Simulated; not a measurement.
# H8Ni2Cl4, r2SCAN +U: a self-consistent calculation at fixed positions

Program: an electronic-structure code (development build), plane waves with its own PAW datasets. The cell is disordered. It was generated, and needn't be a real material.

## Input

Lengths are in Å, energies in eV and positions fractional. Keys for the starting density, mixing and convergence are left out.

```yaml
crystal:
  lattice:
    - [5.101802, -0.490945, 1.384627]
    - [0.200972, 6.169404, 0.399776]
    - [-0.000343, -0.837087, 6.461508]
  atoms:
    - { symbol: H, position: [0.03334, 0.447666, 0.418843] }
    - { symbol: H, position: [0.341355, 0.621481, 0.31159] }
    - { symbol: Ni, position: [0.162503, 0.344997, 0.764567] }
    - { symbol: H, position: [0.698106, 0.516909, 0.375216] }
    - { symbol: H, position: [0.275972, 0.713881, 0.628459] }
    - { symbol: H, position: [0.407831, 0.368403, 0.375808] }
    - { symbol: H, position: [0.605776, 0.797613, 0.16276] }
    - { symbol: H, position: [0.005479, 0.529017, 0.157704] }
    - { symbol: H, position: [0.489183, 0.9804, 0.67338] }
    - { symbol: Ni, position: [0.845299, 0.144758, 0.224353] }
    - { symbol: Cl, position: [0.257472, 0.813235, 0.980679] }
    - { symbol: Cl, position: [0.275321, 0.985805, 0.405436] }
    - { symbol: Cl, position: [0.819956, 0.734763, 0.641306] }
    - { symbol: Cl, position: [0.590588, 0.456962, 0.996474] }
kpoints:
  mp_grid: { grid: [4, 3, 3], shift: [0.5, 0.5, 0.5] }
magnetization:
  spin_polarized: false
scf:
  occupations: { method: fermi_dirac }
  lower_state_search: "off"
hamiltonian:
  pseudopotentials: { kind: paw }
  xc: r2scan
  hubbard:
    projectors: all-electron-ortho-atomic
    sites: [{ species: Ni, l: d, u_eff: 1.82 }]
basis:
  ecutwfc: 500
```

## Result

- Free energy: -16132.0161 eV per cell, -1152.2869 eV per atom (its zero depends on the PAW datasets)
- Energy extrapolated to zero smearing: -16131.8883 eV per cell
- Valence electrons: 72
- k-points at the start of the run: 18
- Spin: not polarised

Electrons near each atom are the smooth valence density's integral over a sphere (radii in Å: H 0.66, Ni 1.38, Cl 1.28). The spheres may overlap, only waves up to 11 Å⁻¹ are summed, and the values aren't ionic charges.

| Atom | Electrons |
|---|---|
| H 1 | 0.42 |
| H 2 | 0.40 |
| Ni 3 | 16.75 |
| H 4 | 0.40 |
| H 5 | 0.39 |
| H 6 | 0.43 |
| H 7 | 0.41 |
| H 8 | 0.42 |
| H 9 | 0.38 |
| Ni 10 | 16.76 |
| Cl 11 | 6.03 |
| Cl 12 | 6.03 |
| Cl 13 | 6.06 |
| Cl 14 | 6.07 |

Eigenvalues of the Hubbard occupation matrices (for one spin):

- Ni 3 3d: 0.80 0.82 0.95 0.96 0.97
- Ni 10 3d: 0.75 0.86 0.93 0.97 0.98

Long-wave Fourier components of the smooth valence density, as its integral over the cell times exp(-iG·r), in electrons:

| h k l | d, Å | Re | Im |
|---|---|---|---|
| 0 0 1 | 6.263 | 5.07 | -0.17 |
| 0 1 0 | 6.170 | -0.10 | -14.8 |
| 1 0 0 | 5.109 | 12.7 | -4.16 |
| 1 0 1 | 4.612 | 18.1 | 1.95 |
| 0 1 -1 | 4.520 | -1.39 | 15.4 |
| 0 1 1 | 4.281 | -8.14 | -21.4 |
| 1 -1 0 | 3.990 | 1.80 | 17.0 |
| 1 1 0 | 3.882 | 2.84 | -4.86 |
| 1 -1 1 | 3.815 | -2.03 | 16.6 |
| 1 1 1 | 3.584 | 8.05 | -31.1 |
| 1 0 -1 | 3.523 | -21.5 | -0.22 |
| 0 0 2 | 3.132 | -19.8 | -1.02 |
| 0 2 0 | 3.085 | -6.73 | 4.27 |
| 1 1 -1 | 3.074 | 11.9 | 28.4 |

This state isn't known to be the ground state.
